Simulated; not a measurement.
# Cu2Ag2Si2, PBE: a self-consistent calculation at fixed positions

Program: an electronic-structure code (development build), plane waves with its own PAW datasets. The cell is a known structure type with other elements put in, then strained and with its atoms displaced. It was generated, and needn't be a real material.

## Input

Lengths are in Å, energies in eV and positions fractional. Keys for the starting density, mixing and convergence are left out.

```yaml
crystal:
  lattice:
    - [3.927044, -0.046486, 0.048756]
    - [-0.046089, 3.795766, 0.008179]
    - [0.074946, 0.012681, 5.986631]
  atoms:
    - { symbol: Cu, position: [0.268592, 0.753231, 0.098078] }
    - { symbol: Cu, position: [0.74701, 0.25859, 0.904758] }
    - { symbol: Ag, position: [0.244253, 0.246997, 0.455741] }
    - { symbol: Ag, position: [0.747937, 0.747955, 0.553174] }
    - { symbol: Si, position: [0.242639, 0.249023, 0.869633] }
    - { symbol: Si, position: [0.741058, 0.742697, 0.121068] }
kpoints:
  mp_grid: { grid: [5, 5, 3], shift: [0.5, 0.0, 0.0] }
magnetization:
  spin_polarized: false
scf:
  occupations: { method: fermi_dirac }
  lower_state_search: "off"
hamiltonian:
  pseudopotentials: { kind: paw }
  xc: pbe
basis:
  ecutwfc: 420
```

## Result

- Free energy: -29698.1844 eV per cell, -4949.6974 eV per atom (its zero depends on the PAW datasets)
- Energy extrapolated to zero smearing: -29698.1576 eV per cell
- Valence electrons: 84
- k-points at the start of the run: 38
- Spin: not polarised

Electrons near each atom are the smooth valence density's integral over a sphere (radii in Å: Cu 1.40, Ag 1.40, Si 1.40). The spheres may overlap, only waves up to 11 Å⁻¹ are summed, and the values aren't ionic charges.

| Atom | Electrons |
|---|---|
| Cu 1 | 19.51 |
| Cu 2 | 19.55 |
| Ag 3 | 18.10 |
| Ag 4 | 18.07 |
| Si 5 | 4.37 |
| Si 6 | 4.51 |

Long-wave Fourier components of the smooth valence density, as its integral over the cell times exp(-iG·r), in electrons:

| h k l | d, Å | Re | Im |
|---|---|---|---|
| 0 0 1 | 5.985 | 0.68 | 0.77 |
| 1 0 0 | 3.925 | -1.86 | 0.12 |
| 0 1 0 | 3.795 | -0.52 | 0.03 |
| 1 0 1 | 3.321 | -25.4 | 1.31 |
| 1 0 -1 | 3.245 | 21.2 | -0.27 |
| 0 1 1 | 3.212 | 10.5 | -0.58 |
| 0 1 -1 | 3.198 | -11.5 | 0.85 |
| 0 0 2 | 2.993 | 30.8 | -1.36 |
| 1 -1 0 | 2.762 | -2.56 | 0.60 |
| 1 1 0 | 2.696 | 2.82 | -3.47 |
| 1 -1 1 | 2.521 | -40.4 | 0.90 |
| 1 -1 -1 | 2.494 | -42.7 | -0.68 |
| 1 1 1 | 2.477 | 40.3 | -1.85 |
| 1 1 -1 | 2.439 | 41.6 | -0.39 |

This state isn't known to be the ground state.
